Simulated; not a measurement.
# As2Na2Rb2, PBE: a self-consistent calculation at fixed positions

Program: an electronic-structure code (development build), plane waves with its own PAW datasets. The cell is a known structure type with other elements put in, at an estimated volume. It was generated, and needn't be a real material.

## Input

Lengths are in Å, energies in eV and positions fractional. Keys for the starting density, mixing and convergence are left out.

```yaml
crystal:
  lattice:
    - [4.891306, 0.0, 0.0]
    - [0.0, 4.891306, 0.0]
    - [0.0, 0.0, 7.970567]
  atoms:
    - { symbol: As, position: [0.25, 0.25, 0.21] }
    - { symbol: As, position: [0.75, 0.75, 0.79] }
    - { symbol: Na, position: [0.75, 0.25, 0.0] }
    - { symbol: Na, position: [0.25, 0.75, 0.0] }
    - { symbol: Rb, position: [0.25, 0.25, 0.65] }
    - { symbol: Rb, position: [0.75, 0.75, 0.35] }
kpoints:
  mp_grid: { grid: [4, 4, 3], shift: [0.0, 0.0, 0.5] }
magnetization:
  spin_polarized: false
scf:
  occupations: { method: fermi_dirac, width: 0.0144 }
  lower_state_search: "off"
hamiltonian:
  pseudopotentials: { kind: paw }
  xc: pbe
basis:
  ecutwfc: 420
```

## Result

- Free energy: -19221.0573 eV per cell, -3203.5096 eV per atom (its zero depends on the PAW datasets)
- Energy extrapolated to zero smearing: -19221.0539 eV per cell
- Valence electrons: 66
- k-points at the start of the run: 12
- Spin: not polarised

Electrons near each atom are the smooth valence density's integral over a sphere (radii in Å: As 1.40, Na 1.40, Rb 1.40). The spheres may overlap, only waves up to 11 Å⁻¹ are summed, and the values aren't ionic charges.

| Atom | Electrons |
|---|---|
| As 1 | 13.86 |
| As 2 | 13.86 |
| Na 3 | 8.34 |
| Na 4 | 8.34 |
| Rb 5 | 7.47 |
| Rb 6 | 7.47 |

Long-wave Fourier components of the smooth valence density, as its integral over the cell times exp(-iG·r), in electrons:

| h k l | d, Å | Re | Im |
|---|---|---|---|
| 0 0 1 | 7.971 | 14.8 | 0.00 |
| 0 1 1 | 4.169 | -14.1 | 0.00 |
| 0 1 -1 | 4.169 | 14.1 | 0.00 |
| 1 0 1 | 4.169 | -14.1 | 0.00 |
| 1 0 -1 | 4.169 | 14.1 | 0.00 |
| 0 0 2 | 3.985 | -9.60 | 0.00 |
| 1 1 0 | 3.459 | -17.7 | 0.00 |
| 1 -1 0 | 3.459 | 17.7 | 0.00 |
| 1 1 1 | 3.173 | 13.7 | 0.00 |
| 1 1 -1 | 3.173 | 13.7 | 0.00 |
| 1 -1 1 | 3.173 | -13.7 | 0.00 |
| 1 -1 -1 | 3.173 | -13.7 | 0.00 |
| 0 1 2 | 3.090 | -18.1 | 0.00 |
| 0 1 -2 | 3.090 | 18.1 | 0.00 |

This state isn't known to be the ground state.
